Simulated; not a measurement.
# AgAl3N, a composed functional: a self-consistent calculation at fixed positions

Program: an electronic-structure code (development build), plane waves with its own PAW datasets. The cell is a known structure type with other elements put in, at an estimated volume. It was generated, and needn't be a real material.

## Input

Lengths are in Å, energies in eV and positions fractional. Keys for the starting density, mixing and convergence are left out.

```yaml
crystal:
  lattice:
    - [4.187504, 0.0, 0.0]
    - [0.0, 4.187504, 0.0]
    - [0.0, 0.0, 4.187504]
  atoms:
    - { symbol: Ag, position: [0.0, 0.0, 0.0] }
    - { symbol: Al, position: [0.0, 0.5, 0.5] }
    - { symbol: Al, position: [0.5, 0.0, 0.5] }
    - { symbol: Al, position: [0.5, 0.5, 0.0] }
    - { symbol: "N", position: [0.5, 0.5, 0.5] }
kpoints:
  mp_grid: { grid: [3, 3, 3], shift: [0, 0, 0] }
magnetization:
  spin_polarized: false
scf:
  occupations: { method: fermi_dirac }
hamiltonian:
  pseudopotentials: { kind: paw }
  xc: { exchange: pbe, correlation: pbe, exx: { coeff: 0.193 } }
basis:
  ecutwfc: 420
```

## Result

The hybrid ran on the mesh above. Its free energy and density were then corrected to a 4×4×4 mesh, by adding the change that a PBE run showed between the two meshes.

- Free energy: -9589.5644 eV per cell, -1917.9129 eV per atom (its zero depends on the PAW datasets)
- Valence electrons: 33
- k-points at the start of the run: 4
- Spin: not polarised

Electrons near each atom are the smooth valence density's integral over a sphere (radii in Å: Ag 1.40, Al 1.40, N 1.02). The spheres may overlap, only waves up to 11 Å⁻¹ are summed, and the values aren't ionic charges.

| Atom | Electrons |
|---|---|
| Ag 1 | 18.19 |
| Al 2 | 2.16 |
| Al 3 | 2.16 |
| Al 4 | 2.16 |
| N 5 | 5.01 |

Long-wave Fourier components of the smooth valence density, as its integral over the cell times exp(-iG·r), in electrons:

| h k l | d, Å | Re | Im |
|---|---|---|---|
| 0 0 1 | 4.188 | 9.95 | 0.00 |
| 0 1 0 | 4.188 | 9.95 | 0.00 |
| 1 0 0 | 4.188 | 9.95 | 0.00 |
| 0 1 1 | 2.961 | 15.5 | 0.00 |
| 0 1 -1 | 2.961 | 15.5 | 0.00 |
| 1 0 1 | 2.961 | 15.5 | 0.00 |
| 1 0 -1 | 2.961 | 15.5 | 0.00 |
| 1 1 0 | 2.961 | 15.5 | 0.00 |
| 1 -1 0 | 2.961 | 15.5 | 0.00 |
| 1 1 1 | 2.418 | 7.65 | 0.00 |
| 1 1 -1 | 2.418 | 7.65 | 0.00 |
| 1 -1 1 | 2.418 | 7.65 | 0.00 |
| 1 -1 -1 | 2.418 | 7.65 | 0.00 |
| 0 0 2 | 2.094 | 10.8 | 0.00 |

This state isn't known to be the ground state.
